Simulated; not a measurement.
# Si2, r2SCAN: a self-consistent calculation at fixed positions

Program: an electronic-structure code (development build), plane waves with its own PAW datasets. The cell is a known structure type with other elements put in, then strained and with its atoms displaced. It was generated, and needn't be a real material.

## Input

Lengths are in Å, energies in eV and positions fractional. Keys for the starting density, mixing and convergence are left out.

```yaml
crystal:
  lattice:
    - [0.002563, 2.425786, 2.370345]
    - [2.391283, 0.037988, 2.33492]
    - [2.375873, 2.374952, 0.053397]
  atoms:
    - { symbol: Si, position: [0.03456, 0.96124, 0.031889] }
    - { symbol: Si, position: [0.287539, 0.20364, 0.260026] }
kpoints:
  mp_grid: { grid: [6, 7, 7], shift: [0.5, 0.0, 0.5] }
magnetization:
  spin_polarized: false
scf:
  occupations: { method: fermi_dirac, width: 0.0429 }
  lower_state_search: "off"
hamiltonian:
  pseudopotentials: { kind: paw }
  xc: r2scan
basis:
  ecutwfc: 500
```

## Result

- Free energy: -1275.1710 eV per cell, -637.5855 eV per atom (its zero depends on the PAW datasets)
- Energy extrapolated to zero smearing: -1275.1703 eV per cell
- Valence electrons: 8
- k-points at the start of the run: 147
- Spin: not polarised

Electrons near each atom are the smooth valence density's integral over a sphere (radii in Å: Si 1.40). The spheres may overlap, only waves up to 11 Å⁻¹ are summed, and the values aren't ionic charges.

| Atom | Electrons |
|---|---|
| Si 1 | 4.70 |
| Si 2 | 4.70 |

Long-wave Fourier components of the smooth valence density, as its integral over the cell times exp(-iG·r), in electrons:

| h k l | d, Å | Re | Im |
|---|---|---|---|
| 1 1 1 | 2.765 | 0.97 | 0.81 |
| 1 0 0 | 2.760 | 0.72 | -1.15 |
| 0 1 0 | 2.705 | 1.12 | -0.64 |
| 0 0 1 | 2.682 | 0.80 | -1.04 |
| 0 1 1 | 2.382 | 0.01 | -0.07 |
| 1 0 1 | 2.380 | -0.02 | -0.06 |
| 2 1 1 | 1.695 | -0.35 | 0.12 |
| 1 -1 0 | 1.688 | -0.30 | 0.16 |
| 1 1 2 | 1.679 | -0.36 | 0.08 |
| 1 2 1 | 1.670 | -0.38 | -0.07 |
| 1 0 -1 | 1.657 | -0.34 | 0.03 |
| 0 1 -1 | 1.633 | -0.33 | -0.14 |
| 2 0 1 | 1.449 | -0.41 | -0.08 |
| 2 1 2 | 1.446 | -0.15 | 0.43 |

This state isn't known to be the ground state.
